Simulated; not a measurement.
# RbSi6BiCs2, PBE: a self-consistent calculation at fixed positions

Program: an electronic-structure code (development build), plane waves with its own PAW datasets. The cell is a known structure type with other elements put in, at an estimated volume. It was generated, and needn't be a real material.

## Input

Lengths are in Å, energies in eV and positions fractional. Keys for the starting density, mixing and convergence are left out.

```yaml
crystal:
  lattice:
    - [0.0, 5.009295, 5.009295]
    - [5.009295, 0.0, 5.009295]
    - [5.009295, 5.009295, 0.0]
  atoms:
    - { symbol: Rb, position: [0.5, 0.5, 0.5] }
    - { symbol: Si, position: [0.77, 0.23, 0.23] }
    - { symbol: Si, position: [0.23, 0.77, 0.23] }
    - { symbol: Si, position: [0.23, 0.77, 0.77] }
    - { symbol: Si, position: [0.77, 0.23, 0.77] }
    - { symbol: Si, position: [0.23, 0.23, 0.77] }
    - { symbol: Si, position: [0.77, 0.77, 0.23] }
    - { symbol: Bi, position: [0.0, 0.0, 0.0] }
    - { symbol: Cs, position: [0.25, 0.25, 0.25] }
    - { symbol: Cs, position: [0.75, 0.75, 0.75] }
kpoints:
  mp_grid: { grid: [3, 3, 3], shift: [0.0, 0.0, 0.0] }
magnetization:
  spin_polarized: false
scf:
  occupations: { method: gaussian, width: 0.1057 }
  lower_state_search: "off"
hamiltonian:
  pseudopotentials: { kind: paw }
  xc: pbe
basis:
  ecutwfc: 420
```

## Result

- Free energy: -30801.2258 eV per cell, -3080.1226 eV per atom (its zero depends on the PAW datasets)
- Energy extrapolated to zero smearing: -30801.2020 eV per cell
- Valence electrons: 66
- k-points at the start of the run: 4
- Spin: not polarised

Electrons near each atom are the smooth valence density's integral over a sphere (radii in Å: Rb 1.40, Si 1.40, Bi 1.40, Cs 1.40). The spheres may overlap, only waves up to 11 Å⁻¹ are summed, and the values aren't ionic charges.

| Atom | Electrons |
|---|---|
| Rb 1 | 7.83 |
| Si 2 | 3.25 |
| Si 3 | 3.25 |
| Si 4 | 3.25 |
| Si 5 | 3.25 |
| Si 6 | 3.25 |
| Si 7 | 3.25 |
| Bi 8 | 13.96 |
| Cs 9 | 6.74 |
| Cs 10 | 6.74 |

Long-wave Fourier components of the smooth valence density, as its integral over the cell times exp(-iG·r), in electrons:

| h k l | d, Å | Re | Im |
|---|---|---|---|
| 0 1 0 | 5.784 | 7.31 | 0.00 |
| 1 0 0 | 5.784 | 7.31 | 0.00 |
| 0 0 1 | 5.784 | 7.31 | 0.00 |
| 1 1 1 | 5.784 | 7.31 | 0.00 |
| 0 1 1 | 5.009 | 11.4 | 0.00 |
| 1 0 1 | 5.009 | 11.4 | 0.00 |
| 1 1 0 | 5.009 | 11.4 | 0.00 |
| 1 -1 0 | 3.542 | 19.1 | 0.00 |
| 1 2 1 | 3.542 | 19.1 | 0.00 |
| 2 1 1 | 3.542 | 19.1 | 0.00 |
| 0 1 -1 | 3.542 | 19.1 | 0.00 |
| 1 0 -1 | 3.542 | 19.1 | 0.00 |
| 1 1 2 | 3.542 | 19.1 | 0.00 |
| 0 1 2 | 3.021 | 3.52 | 0.00 |

This state isn't known to be the ground state.
